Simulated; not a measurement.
# I2O2Br2, a composed functional: a self-consistent calculation at fixed positions

Program: an electronic-structure code (development build), plane waves with its own PAW datasets. The cell is strained, with displaced atoms. It was generated, and needn't be a real material.

## Input

Lengths are in Å, energies in eV and positions fractional. Keys for the starting density, mixing and convergence are left out.

```yaml
crystal:
  lattice:
    - [4.101947, 0.025186, 0.019508]
    - [0.022462, 3.521408, -0.021866]
    - [0.041671, -0.052373, 8.672382]
  atoms:
    - { symbol: I, position: [0.013126, 0.478784, 0.099359] }
    - { symbol: I, position: [0.484775, 0.002292, 0.920059] }
    - { symbol: O, position: [0.028111, 0.973095, 0.983194] }
    - { symbol: O, position: [0.511988, 0.533478, 0.025184] }
    - { symbol: Br, position: [0.997857, 0.010993, 0.336383] }
    - { symbol: Br, position: [0.490726, 0.556725, 0.681025] }
kpoints:
  mp_grid: { grid: [5, 5, 2], shift: [0.0, 0.5, 0.0] }
magnetization:
  spin_polarized: false
scf:
  occupations: { method: gaussian, width: 0.0729 }
  lower_state_search: "off"
hamiltonian:
  pseudopotentials: { kind: paw }
  xc:
    exchange: { pbe: { weight: 1.0, kappa: 0.993, mu: 0.1513 } }
    correlation: lda
basis:
  ecutwfc: 420
```

## Result

- Free energy: -21721.7633 eV per cell, -3620.2939 eV per atom (its zero depends on the PAW datasets)
- Energy extrapolated to zero smearing: -21721.7584 eV per cell
- Valence electrons: 60
- k-points at the start of the run: 26
- Spin: not polarised

Electrons near each atom are the smooth valence density's integral over a sphere (radii in Å: I 1.40, O 0.95, Br 1.40). The spheres may overlap, only waves up to 11 Å⁻¹ are summed, and the values aren't ionic charges.

| Atom | Electrons |
|---|---|
| I 1 | 15.52 |
| I 2 | 15.75 |
| O 3 | 5.92 |
| O 4 | 5.93 |
| Br 5 | 6.13 |
| Br 6 | 6.16 |

Long-wave Fourier components of the smooth valence density, as its integral over the cell times exp(-iG·r), in electrons:

| h k l | d, Å | Re | Im |
|---|---|---|---|
| 0 0 1 | 8.672 | 31.9 | -1.59 |
| 0 0 2 | 4.336 | 15.6 | -1.33 |
| 1 0 0 | 4.102 | -0.06 | -2.89 |
| 1 0 1 | 3.722 | -0.77 | -20.2 |
| 1 0 -1 | 3.694 | -1.52 | 15.8 |
| 0 1 0 | 3.521 | 0.32 | 1.12 |
| 0 1 -1 | 3.276 | 2.32 | -6.87 |
| 0 1 1 | 3.248 | -1.51 | 6.87 |
| 1 0 2 | 2.994 | -1.47 | -11.9 |
| 1 0 -2 | 2.965 | -1.72 | 9.76 |
| 0 0 3 | 2.890 | 11.0 | -1.12 |
| 0 1 -2 | 2.750 | 2.64 | -22.0 |
| 0 1 2 | 2.717 | 2.39 | 22.8 |
| 1 1 0 | 2.688 | -5.79 | -3.11 |

This state isn't known to be the ground state.
